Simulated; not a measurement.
# Y8O7Cl8, r2SCAN: a self-consistent calculation at fixed positions

Program: an electronic-structure code (development build), plane waves with its own PAW datasets. The cell is a crystal's, with a point defect. It was generated, and needn't be a real material.

## Input

Lengths are in Å, energies in eV and positions fractional. Keys for the starting density, mixing and convergence are left out.

```yaml
crystal:
  lattice:
    - [4.028612, -0.021011, -6.807707]
    - [-0.013864, 7.848352, 0.016659]
    - [3.909504, 0.007147, 6.737238]
  atoms:
    - { symbol: "Y", position: [0.403751, 0.245523, 0.574744] }
    - { symbol: "Y", position: [0.394538, 0.734612, 0.577544] }
    - { symbol: "Y", position: [0.918462, 0.247537, 0.093448] }
    - { symbol: "Y", position: [0.889454, 0.764758, 0.081186] }
    - { symbol: "Y", position: [0.342904, 0.006742, 0.162381] }
    - { symbol: "Y", position: [0.331057, 0.501494, 0.151775] }
    - { symbol: "Y", position: [0.838307, 0.9964, 0.660221] }
    - { symbol: "Y", position: [0.829151, 0.498256, 0.645877] }
    - { symbol: O, position: [0.996336, 0.004774, 0.99843] }
    - { symbol: O, position: [0.002354, 0.505366, 0.009388] }
    - { symbol: O, position: [0.497774, 0.99745, 0.484605] }
    - { symbol: O, position: [0.264129, 0.245312, 0.256356] }
    - { symbol: O, position: [0.255019, 0.7436, 0.265106] }
    - { symbol: O, position: [0.754788, 0.254047, 0.751065] }
    - { symbol: O, position: [0.761958, 0.751843, 0.768718] }
    - { symbol: Cl, position: [0.190362, 0.244296, 0.812655] }
    - { symbol: Cl, position: [0.18458, 0.759751, 0.820563] }
    - { symbol: Cl, position: [0.689492, 0.232236, 0.317724] }
    - { symbol: Cl, position: [0.704649, 0.745153, 0.339197] }
    - { symbol: Cl, position: [0.07986, 0.006533, 0.433836] }
    - { symbol: Cl, position: [0.054027, 0.480767, 0.43552] }
    - { symbol: Cl, position: [0.587946, 0.031731, 0.934499] }
    - { symbol: Cl, position: [0.574112, 0.489928, 0.94794] }
kpoints:
  mp_grid: { grid: [3, 3, 3], shift: [0.5, 0.5, 0.0] }
magnetization:
  spin_polarized: false
scf:
  occupations: { method: cold, width: 0.0253 }
  lower_state_search: "off"
hamiltonian:
  pseudopotentials: { kind: paw }
  xc: r2scan
basis:
  ecutwfc: 500
```

## Result

- Free energy: -43581.2292 eV per cell, -1894.8361 eV per atom (its zero depends on the PAW datasets)
- Energy extrapolated to zero smearing: -43581.2292 eV per cell
- Valence electrons: 186
- k-points at the start of the run: 14
- Spin: not polarised

Electrons near each atom are the smooth valence density's integral over a sphere (radii in Å: Y 1.40, O 0.95, Cl 1.28). The spheres may overlap, only waves up to 11 Å⁻¹ are summed, and the values aren't ionic charges.

| Atom | Electrons |
|---|---|
| Y 1 | 8.84 |
| Y 2 | 8.80 |
| Y 3 | 8.83 |
| Y 4 | 8.83 |
| Y 5 | 8.84 |
| Y 6 | 8.80 |
| Y 7 | 8.79 |
| Y 8 | 8.75 |
| O 9 | 5.76 |
| O 10 | 5.71 |
| O 11 | 5.74 |
| O 12 | 5.78 |
| O 13 | 5.73 |
| O 14 | 5.72 |
| O 15 | 5.74 |
| Cl 16 | 6.28 |
| Cl 17 | 6.27 |
| Cl 18 | 6.29 |
| Cl 19 | 6.29 |
| Cl 20 | 6.29 |
| Cl 21 | 6.28 |
| Cl 22 | 6.30 |
| Cl 23 | 6.26 |

Long-wave Fourier components of the smooth valence density, as the integral over the cell of the density times exp(-iG·r), in electrons:

| h k l | d, Å | Re | Im |
|---|---|---|---|
| 0 1 0 | 7.848 | 7.02 | -2.91 |
| 1 0 0 | 6.901 | 6.72 | 0.92 |
| 0 0 1 | 6.796 | 4.01 | -2.22 |
| 1 0 -1 | 6.772 | 38.9 | 0.56 |
| 1 -1 0 | 5.196 | -3.53 | -0.75 |
| 1 1 0 | 5.169 | -5.40 | 1.81 |
| 0 1 -1 | 5.140 | -3.35 | -0.17 |
| 1 -1 -1 | 5.138 | 5.74 | -0.51 |
| 0 1 1 | 5.135 | -5.17 | -0.82 |
| 1 1 -1 | 5.117 | 6.92 | 0.99 |
| 1 0 1 | 3.969 | -5.06 | 3.79 |
| 2 0 -1 | 3.954 | 3.47 | 0.03 |
| 0 2 0 | 3.924 | -5.10 | -3.35 |
| 1 0 -2 | 3.895 | 3.92 | 2.62 |

This state isn't known to be the ground state.
